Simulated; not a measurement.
# Pd4Er3Ge4, a composed functional: a self-consistent calculation at fixed positions

Program: an electronic-structure code (development build), plane waves with its own PAW datasets. The cell is a slab in vacuum. It was generated, and needn't be a real material.

## Input

Lengths are in Å, energies in eV and positions fractional. Keys for the starting density, mixing and convergence are left out.

```yaml
crystal:
  lattice:
    - [4.204035, 0.0, 0.0]
    - [2.135668, 7.912686, 0.0]
    - [0.0, 0.0, 18.53309]
  atoms:
    - { symbol: Pd, position: [0.460941, 0.021209, 0.293033] }
    - { symbol: Pd, position: [0.754311, 0.620002, 0.029847] }
    - { symbol: Pd, position: [0.418465, 0.137698, 0.160166] }
    - { symbol: Pd, position: [0.769822, 0.444168, 0.172983] }
    - { symbol: Er, position: [0.30041, 0.356655, 0.316588] }
    - { symbol: Er, position: [0.909584, 0.215772, 0.048624] }
    - { symbol: Er, position: [0.051637, 0.799598, 0.158791] }
    - { symbol: Ge, position: [0.587507, 0.905364, 0.0649] }
    - { symbol: Ge, position: [0.671773, 0.660166, 0.28678] }
    - { symbol: Ge, position: [0.886632, 0.153905, 0.24435] }
    - { symbol: Ge, position: [0.274506, 0.417686, 0.097688] }
kpoints:
  mp_grid: { grid: [5, 3, 1], shift: [0.0, 0.0, 0.0] }
magnetization:
  spin_polarized: false
scf:
  occupations: { method: fermi_dirac }
  lower_state_search: standard
hamiltonian:
  pseudopotentials: { kind: paw }
  xc: { exchange: r2scan, correlation: pbe }
basis:
  ecutwfc: 500
```

## Result

- Free energy: -81434.9739 eV per cell, -7403.1794 eV per atom (its zero depends on the PAW datasets)
- Energy extrapolated to zero smearing: -81434.3639 eV per cell
- Valence electrons: 194
- k-points at the start of the run: 8
- Spin: not polarised

Electrons near each atom are the smooth valence density's integral over a sphere (radii in Å: Pd 1.40, Er 1.40, Ge 1.40). The spheres may overlap, only waves up to 11 Å⁻¹ are summed, and the values aren't ionic charges.

| Atom | Electrons |
|---|---|
| Pd 1 | 17.33 |
| Pd 2 | 17.21 |
| Pd 3 | 17.50 |
| Pd 4 | 17.35 |
| Er 5 | 19.93 |
| Er 6 | 20.01 |
| Er 7 | 19.93 |
| Ge 8 | 13.11 |
| Ge 9 | 12.67 |
| Ge 10 | 13.12 |
| Ge 11 | 13.14 |

Long-wave Fourier components of the smooth valence density, as its integral over the cell times exp(-iG·r), in electrons:

| h k l | d, Å | Re | Im |
|---|---|---|---|
| 0 0 1 | 18.533 | 75.5 | -137 |
| 0 0 2 | 9.267 | -33.0 | -59.9 |
| 0 1 0 | 7.913 | -2.56 | -24.2 |
| 0 1 1 | 7.277 | -23.6 | -3.40 |
| 0 1 -1 | 7.277 | 17.9 | 1.32 |
| 0 0 3 | 6.178 | 12.2 | -11.7 |
| 0 1 2 | 6.017 | -8.74 | 9.35 |
| 0 1 -2 | 6.017 | -9.24 | 13.3 |
| 0 1 3 | 4.869 | -5.03 | 2.09 |
| 0 1 -3 | 4.869 | -8.34 | -14.5 |
| 0 0 4 | 4.633 | 4.50 | -46.5 |
| 1 1 0 | 4.067 | -31.2 | -7.19 |
| 1 0 0 | 4.059 | -6.72 | 17.4 |
| 0 1 4 | 3.998 | -5.65 | 3.18 |

This state isn't known to be the ground state.
